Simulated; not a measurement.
# Pb2Ge2Cl, a composed functional: a self-consistent calculation at fixed positions

Program: an electronic-structure code (development build), plane waves with its own PAW datasets. The cell is a known structure type with other elements put in, then strained and with its atoms displaced. It was generated, and needn't be a real material.

## Input

Lengths are in Å, energies in eV and positions fractional. Keys for the starting density, mixing and convergence are left out.

```yaml
crystal:
  lattice:
    - [0.001193, 4.11066, -0.007628]
    - [4.107066, 0.001193, 0.004541]
    - [2.04658, 2.068608, -6.830282]
  atoms:
    - { symbol: Pb, position: [0.151099, 0.124401, 0.724214] }
    - { symbol: Pb, position: [0.877958, 0.797274, 0.297381] }
    - { symbol: Ge, position: [0.698903, 0.248437, 0.49446] }
    - { symbol: Ge, position: [0.227006, 0.756213, 0.537309] }
    - { symbol: Cl, position: [0.573944, 0.524492, 0.966645] }
kpoints:
  mp_grid: { grid: [3, 3, 2], shift: [0, 0, 0] }
magnetization:
  spin_polarized: false
scf:
  occupations: { method: cold, width: 0.1608 }
hamiltonian:
  pseudopotentials: { kind: paw }
  xc: { preset: r2scan0, exx: 0.349 }
basis:
  ecutwfc: 500
```

## Result

The hybrid ran on the mesh above. Its free energy and density were then corrected to a 5×5×3 mesh, by adding the change that an r2SCAN run showed between the two meshes.

- Free energy: -33515.9780 eV per cell, -6703.1956 eV per atom (its zero depends on the PAW datasets)
- Valence electrons: 63
- k-points at the start of the run: 10
- Spin: not polarised

Electrons near each atom are the smooth valence density's integral over a sphere (radii in Å: Pb 1.40, Ge 1.40, Cl 1.28). The spheres may overlap, only waves up to 11 Å⁻¹ are summed, and the values aren't ionic charges.

| Atom | Electrons |
|---|---|
| Pb 1 | 12.39 |
| Pb 2 | 12.33 |
| Ge 3 | 13.45 |
| Ge 4 | 13.40 |
| Cl 5 | 6.18 |

Long-wave Fourier components of the smooth valence density, as its integral over the cell times exp(-iG·r), in electrons:

| h k l | d, Å | Re | Im |
|---|---|---|---|
| 0 0 1 | 6.829 | -24.5 | 4.18 |
| 1 0 1 | 3.940 | 11.1 | 0.08 |
| 0 1 0 | 3.936 | 5.21 | 3.07 |
| 1 0 0 | 3.932 | 6.10 | 0.61 |
| 0 1 1 | 3.931 | 4.98 | 2.47 |
| 0 0 2 | 3.414 | 8.43 | -0.23 |
| 1 0 2 | 3.057 | -24.2 | 3.11 |
| 0 1 -1 | 3.053 | -15.1 | -2.97 |
| 0 1 2 | 3.046 | -10.7 | -3.60 |
| 1 0 -1 | 3.045 | -17.2 | 2.32 |
| 1 1 1 | 2.906 | -0.87 | -2.27 |
| 1 -1 0 | 2.905 | -1.74 | -10.4 |
| 1 -1 1 | 2.677 | 15.7 | 4.39 |
| 1 1 2 | 2.675 | 17.7 | -0.32 |

This state isn't known to be the ground state.
